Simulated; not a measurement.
# Tl4, PBE: a self-consistent calculation at fixed positions

Program: an electronic-structure code (development build), plane waves with its own PAW datasets. The cell is strained, with displaced atoms. It was generated, and needn't be a real material.

## Input

Lengths are in Å, energies in eV and positions fractional. Keys for the starting density, mixing and convergence are left out.

```yaml
crystal:
  lattice:
    - [5.20956, 3.012191, 0.019805]
    - [-1.742338, 3.022269, 0.002356]
    - [0.013955, 0.012408, 5.560052]
  atoms:
    - { symbol: Tl, position: [0.166019, 0.616608, 0.220747] }
    - { symbol: Tl, position: [0.660266, 0.045902, 0.246224] }
    - { symbol: Tl, position: [0.35498, 0.044248, 0.750343] }
    - { symbol: Tl, position: [0.813949, 0.558197, 0.679953] }
kpoints:
  mp_grid: { grid: [3, 5, 3], shift: [0.5, 0.5, 0.5] }
magnetization:
  spin_polarized: false
scf:
  occupations: { method: fermi_dirac }
  lower_state_search: "off"
hamiltonian:
  pseudopotentials: { kind: paw }
  xc: pbe
basis:
  ecutwfc: 420
```

## Result

- Free energy: -45776.4209 eV per cell, -11444.1052 eV per atom (its zero depends on the PAW datasets)
- Energy extrapolated to zero smearing: -45776.3869 eV per cell
- Valence electrons: 52
- k-points at the start of the run: 23
- Spin: not polarised

Electrons near each atom are the smooth valence density's integral over a sphere (radii in Å: Tl 1.40). The spheres may overlap, only waves up to 11 Å⁻¹ are summed, and the values aren't ionic charges.

| Atom | Electrons |
|---|---|
| Tl 1 | 11.24 |
| Tl 2 | 11.28 |
| Tl 3 | 11.25 |
| Tl 4 | 11.27 |

Long-wave Fourier components of the smooth valence density, as its integral over the cell times exp(-iG·r), in electrons:

| h k l | d, Å | Re | Im |
|---|---|---|---|
| 1 0 0 | 6.018 | -2.75 | 1.22 |
| 0 0 1 | 5.560 | -2.29 | -0.81 |
| 1 0 1 | 4.097 | -1.21 | -6.75 |
| 1 0 -1 | 4.070 | -0.39 | -2.80 |
| 0 1 0 | 3.489 | 1.93 | 3.72 |
| 1 1 0 | 3.020 | -10.9 | 4.38 |
| 1 -1 0 | 3.016 | -14.7 | -6.68 |
| 2 0 0 | 3.009 | -12.9 | -0.59 |
| 0 1 1 | 2.957 | 4.15 | -1.00 |
| 0 1 -1 | 2.953 | -0.26 | 0.49 |
| 0 0 2 | 2.780 | -22.5 | -7.40 |
| 1 1 1 | 2.659 | 20.9 | -5.12 |
| 1 -1 1 | 2.654 | 15.6 | 10.6 |
| 2 0 1 | 2.654 | -19.0 | -2.66 |

This state isn't known to be the ground state.
